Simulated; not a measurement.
# CuO2Ca2ClBr, PBE: a self-consistent calculation at fixed positions

Program: an electronic-structure code (development build), plane waves with its own PAW datasets. The cell is a crystal's, with a point defect. It was generated, and needn't be a real material.

## Input

Lengths are in Å, energies in eV and positions fractional. Keys for the starting density, mixing and convergence are left out.

```yaml
crystal:
  lattice:
    - [0.080131, 3.734399, -0.074604]
    - [3.727303, 0.080131, 0.031392]
    - [1.833788, 2.073455, -8.424485]
  atoms:
    - { symbol: Cu, position: [0.988119, 0.001111, 0.99829] }
    - { symbol: O, position: [0.488264, 0.963924, 0.97743] }
    - { symbol: O, position: [0.012115, 0.511759, 0.994016] }
    - { symbol: Ca, position: [0.471922, 0.418093, 0.166527] }
    - { symbol: Ca, position: [0.572515, 0.574421, 0.824742] }
    - { symbol: Cl, position: [0.178607, 0.186955, 0.642363] }
    - { symbol: Br, position: [0.796633, 0.821815, 0.342533] }
kpoints:
  mp_grid: { grid: [5, 5, 2], shift: [0.0, 0.0, 0.5] }
magnetization:
  spin_polarized: false
scf:
  occupations: { method: fermi_dirac }
  lower_state_search: "off"
hamiltonian:
  pseudopotentials: { kind: paw }
  xc: pbe
basis:
  ecutwfc: 420
```

## Result

- Free energy: -15264.1026 eV per cell, -2180.5861 eV per atom (its zero depends on the PAW datasets)
- Energy extrapolated to zero smearing: -15264.0935 eV per cell
- Valence electrons: 65
- k-points at the start of the run: 25
- Spin: not polarised

Electrons near each atom are the smooth valence density's integral over a sphere (radii in Å: Cu 1.40, O 0.95, Ca 1.40, Cl 1.28, Br 1.40). The spheres may overlap, only waves up to 11 Å⁻¹ are summed, and the values aren't ionic charges.

| Atom | Electrons |
|---|---|
| Cu 1 | 19.76 |
| O 2 | 5.78 |
| O 3 | 5.80 |
| Ca 4 | 8.66 |
| Ca 5 | 8.71 |
| Cl 6 | 6.22 |
| Br 7 | 6.14 |

Long-wave Fourier components of the smooth valence density, as its integral over the cell times exp(-iG·r), in electrons:

| h k l | d, Å | Re | Im |
|---|---|---|---|
| 0 0 1 | 8.397 | 30.9 | 1.28 |
| 0 0 2 | 4.198 | 16.0 | 1.02 |
| 1 0 1 | 3.672 | 10.7 | 2.21 |
| 0 1 0 | 3.650 | 7.44 | 0.48 |
| 0 1 1 | 3.622 | 8.56 | 2.08 |
| 1 0 0 | 3.610 | 6.37 | 1.85 |
| 1 0 2 | 3.163 | 11.1 | -1.78 |
| 0 1 -1 | 3.127 | 7.84 | 1.32 |
| 0 1 2 | 3.075 | 8.28 | 1.99 |
| 1 0 -1 | 3.048 | 5.97 | 1.09 |
| 0 0 3 | 2.799 | 16.9 | 2.84 |
| 1 1 1 | 2.695 | 20.8 | -0.72 |
| 1 -1 0 | 2.580 | 19.6 | 0.66 |
| 1 1 2 | 2.578 | 6.03 | -0.60 |

This state isn't known to be the ground state.
